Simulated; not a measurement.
# In2Fe2O6, PBE: a self-consistent calculation at fixed positions

Program: an electronic-structure code (development build), plane waves with its own PAW datasets. The cell is strained, with displaced atoms. It was generated, and needn't be a real material.

## Input

Lengths are in Å, energies in eV and positions fractional. Keys for the starting density, mixing and convergence are left out.

```yaml
crystal:
  lattice:
    - [3.239077, 0.003913, -0.013213]
    - [-1.616149, 2.868148, -0.018327]
    - [-0.048353, -0.105358, 12.185125]
  atoms:
    - { symbol: In, position: [0.052306, 0.047682, 0.995592] }
    - { symbol: In, position: [0.914629, 0.955525, 0.493135] }
    - { symbol: Fe, position: [0.681114, 0.320218, 0.247672] }
    - { symbol: Fe, position: [0.285364, 0.624987, 0.738893] }
    - { symbol: O, position: [0.648883, 0.274669, 0.085443] }
    - { symbol: O, position: [0.356252, 0.677027, 0.578972] }
    - { symbol: O, position: [0.656337, 0.289289, 0.416669] }
    - { symbol: O, position: [0.397189, 0.699542, 0.926464] }
    - { symbol: O, position: [0.977337, 0.971281, 0.250954] }
    - { symbol: O, position: [0.964636, 0.962381, 0.731426] }
kpoints:
  mp_grid: { grid: [6, 6, 2], shift: [0.0, 0.0, 0.0] }
magnetization:
  spin_polarized: false
scf:
  occupations: { method: fermi_dirac }
  lower_state_search: "off"
hamiltonian:
  pseudopotentials: { kind: paw }
  xc: pbe
basis:
  ecutwfc: 420
```

## Result

- Free energy: -23556.4633 eV per cell, -2355.6463 eV per atom (its zero depends on the PAW datasets)
- Energy extrapolated to zero smearing: -23556.2916 eV per cell
- Valence electrons: 94
- k-points at the start of the run: 40
- Spin: not polarised

Electrons near each atom are the smooth valence density's integral over a sphere (radii in Å: In 1.40, Fe 1.40, O 0.95). The spheres may overlap, only waves up to 11 Å⁻¹ are summed, and the values aren't ionic charges.

| Atom | Electrons |
|---|---|
| In 1 | 11.99 |
| In 2 | 12.08 |
| Fe 3 | 16.38 |
| Fe 4 | 16.23 |
| O 5 | 5.73 |
| O 6 | 5.76 |
| O 7 | 5.77 |
| O 8 | 5.74 |
| O 9 | 5.67 |
| O 10 | 5.66 |

Long-wave Fourier components of the smooth valence density, as its integral over the cell times exp(-iG·r), in electrons:

| h k l | d, Å | Re | Im |
|---|---|---|---|
| 0 0 1 | 12.184 | -1.51 | -0.80 |
| 0 0 2 | 6.092 | -5.76 | -2.42 |
| 0 0 3 | 4.061 | 4.32 | 0.03 |
| 0 0 4 | 3.046 | 38.0 | 8.15 |
| 0 1 0 | 2.870 | 4.79 | -0.99 |
| 1 0 0 | 2.824 | 3.22 | 3.20 |
| 1 -1 0 | 2.818 | 0.52 | 3.94 |
| 0 1 -1 | 2.804 | 26.3 | -0.72 |
| 0 1 1 | 2.783 | -24.7 | -8.38 |
| 1 0 -1 | 2.760 | -27.1 | -6.20 |
| 1 -1 1 | 2.747 | -23.8 | 0.20 |
| 1 -1 -1 | 2.745 | 24.4 | -4.86 |
| 1 0 1 | 2.741 | 25.7 | -2.83 |
| 0 1 -2 | 2.614 | 13.3 | -0.61 |

This state isn't known to be the ground state.
